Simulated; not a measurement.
# SbRu2, PBEsol: a self-consistent calculation at fixed positions

Program: an electronic-structure code (development build), plane waves with its own PAW datasets. The system is an isolated atom, molecule or cluster in a periodic box.

## Input

Lengths are in Å, energies in eV and positions fractional. Keys for the starting density, mixing and convergence are left out.

```yaml
crystal:
  lattice:
    - [16.377332, 0.0, 0.0]
    - [0.0, 16.377332, 0.0]
    - [0.0, 0.0, 16.377332]
  atoms:
    - { symbol: Sb, position: [0.5, 0.5, 0.5] }
    - { symbol: Ru, position: [0.648023952, 0.526325099, 0.5] }
    - { symbol: Ru, position: [0.403209745, 0.614995485, 0.5] }
kpoints:
  mp_grid: { grid: [1, 1, 1], shift: [0.0, 0.0, 0.0] }
magnetization:
  spin_polarized: false
scf:
  occupations: { method: fermi_dirac }
  lower_state_search: "off"
hamiltonian:
  pseudopotentials: { kind: paw }
  xc: pbesol
total_charge: -1
basis:
  ecutwfc: 420
```

## Result

- Free energy: -18030.0086 eV per cell, -6010.0029 eV per atom (its zero depends on the PAW datasets)
- Energy extrapolated to zero smearing: -18029.6432 eV per cell
- Valence electrons: 48
- k-points at the start of the run: 1
- Spin: not polarised

Electrons near each atom are the smooth valence density's integral over a sphere (radii in Å: Sb 1.40, Ru 1.40). The spheres may overlap, only waves up to 11 Å⁻¹ are summed, and the values aren't ionic charges.

| Atom | Electrons |
|---|---|
| Sb 1 | 13.21 |
| Ru 2 | 14.81 |
| Ru 3 | 14.81 |

Long-wave Fourier components of the smooth valence density, as its integral over the cell times exp(-iG·r), in electrons:

| h k l | d, Å | Re | Im |
|---|---|---|---|
| 0 0 1 | 16.377 | -46.8 | 0.00 |
| 0 1 0 | 16.377 | -42.7 | 13.2 |
| 1 0 0 | 16.377 | -37.6 | 3.69 |
| 0 1 1 | 11.581 | 41.7 | -12.9 |
| 0 1 -1 | 11.581 | 41.7 | -12.9 |
| 1 0 1 | 11.581 | 36.7 | -3.61 |
| 1 0 -1 | 11.581 | 36.7 | -3.61 |
| 1 1 0 | 11.581 | 37.3 | -15.7 |
| 1 -1 0 | 11.581 | 29.6 | 4.41 |
| 1 1 1 | 9.456 | -36.4 | 15.3 |
| 1 1 -1 | 9.456 | -36.4 | 15.3 |
| 1 -1 1 | 9.456 | -28.9 | -4.31 |
| 1 -1 -1 | 9.456 | -28.9 | -4.31 |
| 0 0 2 | 8.189 | 43.8 | 0.00 |

This state isn't known to be the ground state.
